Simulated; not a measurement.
# BaP8B2, r2SCAN: a self-consistent calculation at fixed positions

Program: an electronic-structure code (development build), plane waves with its own PAW datasets. The cell is a known structure type with other elements put in, at an estimated volume. It was generated, and needn't be a real material.

## Input

Lengths are in Å, energies in eV and positions fractional. Keys for the starting density, mixing and convergence are left out.

```yaml
crystal:
  lattice:
    - [0.0, 5.665935, 0.0]
    - [7.070694, -2.832968, 0.0]
    - [2.00364, 0.0, -4.995787]
  atoms:
    - { symbol: Ba, position: [0.0, 0.0, 0.0] }
    - { symbol: P, position: [0.601, 0.202, 0.0727] }
    - { symbol: P, position: [0.399, 0.798, 0.9273] }
    - { symbol: P, position: [0.7704, 0.5408, 0.1493] }
    - { symbol: P, position: [0.2296, 0.4592, 0.8507] }
    - { symbol: P, position: [0.3872, 0.2308, 0.4677] }
    - { symbol: P, position: [0.1564, 0.7692, 0.5323] }
    - { symbol: P, position: [0.6128, 0.7692, 0.5323] }
    - { symbol: P, position: [0.8436, 0.2308, 0.4677] }
    - { symbol: B, position: [0.6531, 0.3062, 0.2916] }
    - { symbol: B, position: [0.3469, 0.6938, 0.7084] }
kpoints:
  mp_grid: { grid: [4, 3, 4], shift: [0.5, 0.5, 0.5] }
magnetization:
  spin_polarized: false
scf:
  occupations: { method: cold, width: 0.0345 }
  lower_state_search: "off"
hamiltonian:
  pseudopotentials: { kind: paw }
  xc: r2scan
basis:
  ecutwfc: 500
```

## Result

- Free energy: -12333.7942 eV per cell, -1121.2540 eV per atom (its zero depends on the PAW datasets)
- Energy extrapolated to zero smearing: -12333.7940 eV per cell
- Valence electrons: 56
- k-points at the start of the run: 24
- Spin: not polarised

Electrons near each atom are the smooth valence density's integral over a sphere (radii in Å: Ba 1.40, P 1.39, B 1.15). The spheres may overlap, only waves up to 11 Å⁻¹ are summed, and the values aren't ionic charges.

| Atom | Electrons |
|---|---|
| Ba 1 | 7.45 |
| P 2 | 4.87 |
| P 3 | 4.87 |
| P 4 | 4.95 |
| P 5 | 4.95 |
| P 6 | 4.90 |
| P 7 | 4.90 |
| P 8 | 4.90 |
| P 9 | 4.90 |
| B 10 | 5.35 |
| B 11 | 5.35 |

Long-wave Fourier components of the smooth valence density, as its integral over the cell times exp(-iG·r), in electrons:

| h k l | d, Å | Re | Im |
|---|---|---|---|
| 0 1 0 | 6.563 | 2.44 | 0.00 |
| 1 0 0 | 5.202 | -2.28 | 0.00 |
| 1 -1 0 | 5.202 | -2.29 | 0.00 |
| 0 0 1 | 4.996 | 2.08 | 0.00 |
| 0 1 1 | 4.964 | -5.26 | 0.00 |
| 1 0 1 | 3.902 | 12.4 | 0.00 |
| 1 -1 -1 | 3.902 | 12.4 | 0.00 |
| 1 1 0 | 3.463 | 8.34 | 0.00 |
| 1 -2 0 | 3.463 | 8.33 | 0.00 |
| 0 1 -1 | 3.410 | 8.11 | 0.00 |
| 0 2 1 | 3.380 | 11.2 | 0.00 |
| 1 -1 1 | 3.364 | -4.94 | 0.00 |
| 1 0 -1 | 3.364 | -4.94 | 0.00 |
| 1 1 1 | 3.345 | 2.50 | 0.00 |

This state isn't known to be the ground state.
